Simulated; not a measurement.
# Li2Pb2O6, PBE: a self-consistent calculation at fixed positions

Program: an electronic-structure code (development build), plane waves with its own PAW datasets. The cell is a known structure type with other elements put in, at an estimated volume. It was generated, and needn't be a real material.

## Input

Lengths are in Å, energies in eV and positions fractional. Keys for the starting density, mixing and convergence are left out.

```yaml
crystal:
  lattice:
    - [2.808783, 4.864949, 0.0]
    - [-2.808783, 4.864949, 0.0]
    - [0.0, -3.2433, 5.007558]
  atoms:
    - { symbol: Li, position: [0.2808, 0.2808, 0.8424] }
    - { symbol: Li, position: [0.7808, 0.7808, 0.3424] }
    - { symbol: Pb, position: [0.0009, 0.0009, 0.0027] }
    - { symbol: Pb, position: [0.5009, 0.5009, 0.5027] }
    - { symbol: O, position: [0.11927, 0.3637, 0.2094] }
    - { symbol: O, position: [0.72643, 0.11927, 0.2094] }
    - { symbol: O, position: [0.3637, 0.72643, 0.2094] }
    - { symbol: O, position: [0.22643, 0.8637, 0.7094] }
    - { symbol: O, position: [0.8637, 0.61927, 0.7094] }
    - { symbol: O, position: [0.61927, 0.22643, 0.7094] }
kpoints:
  mp_grid: { grid: [4, 4, 4], shift: [0.0, 0.0, 0.5] }
magnetization:
  spin_polarized: false
scf:
  occupations: { method: fermi_dirac }
  lower_state_search: "off"
hamiltonian:
  pseudopotentials: { kind: paw }
  xc: pbe
basis:
  ecutwfc: 420
```

## Result

- Free energy: -27619.7355 eV per cell, -2761.9735 eV per atom (its zero depends on the PAW datasets)
- Energy extrapolated to zero smearing: -27619.5218 eV per cell
- Valence electrons: 70
- k-points at the start of the run: 10
- Spin: not polarised

Electrons near each atom are the smooth valence density's integral over a sphere (radii in Å: Li 1.40, Pb 1.40, O 0.95). The spheres may overlap, only waves up to 11 Å⁻¹ are summed, and the values aren't ionic charges.

| Atom | Electrons |
|---|---|
| Li 1 | 2.63 |
| Li 2 | 2.63 |
| Pb 3 | 12.20 |
| Pb 4 | 12.20 |
| O 5 | 5.55 |
| O 6 | 5.55 |
| O 7 | 5.55 |
| O 8 | 5.55 |
| O 9 | 5.55 |
| O 10 | 5.55 |

Long-wave Fourier components of the smooth valence density, as its integral over the cell times exp(-iG·r), in electrons:

| h k l | d, Å | Re | Im |
|---|---|---|---|
| 0 1 -1 | 4.083 | 19.2 | -3.28 |
| 1 0 -1 | 4.083 | 19.2 | -3.28 |
| 1 1 0 | 4.083 | 19.2 | 3.28 |
| 0 1 1 | 2.973 | 13.2 | -3.29 |
| 1 0 1 | 2.973 | 13.2 | -3.29 |
| 1 1 -2 | 2.973 | 13.2 | 3.29 |
| 1 2 -1 | 2.809 | 5.45 | 0.00 |
| 1 -1 0 | 2.809 | 5.45 | 0.00 |
| 2 1 -1 | 2.809 | 5.45 | 0.00 |
| 0 0 2 | 2.504 | -9.38 | -8.64 |
| 1 2 0 | 2.450 | 17.5 | 4.54 |
| 1 2 -2 | 2.450 | -17.5 | 4.54 |
| 1 -1 1 | 2.450 | 17.5 | 4.54 |
| 1 -1 -1 | 2.450 | -17.5 | 4.54 |

This state isn't known to be the ground state.
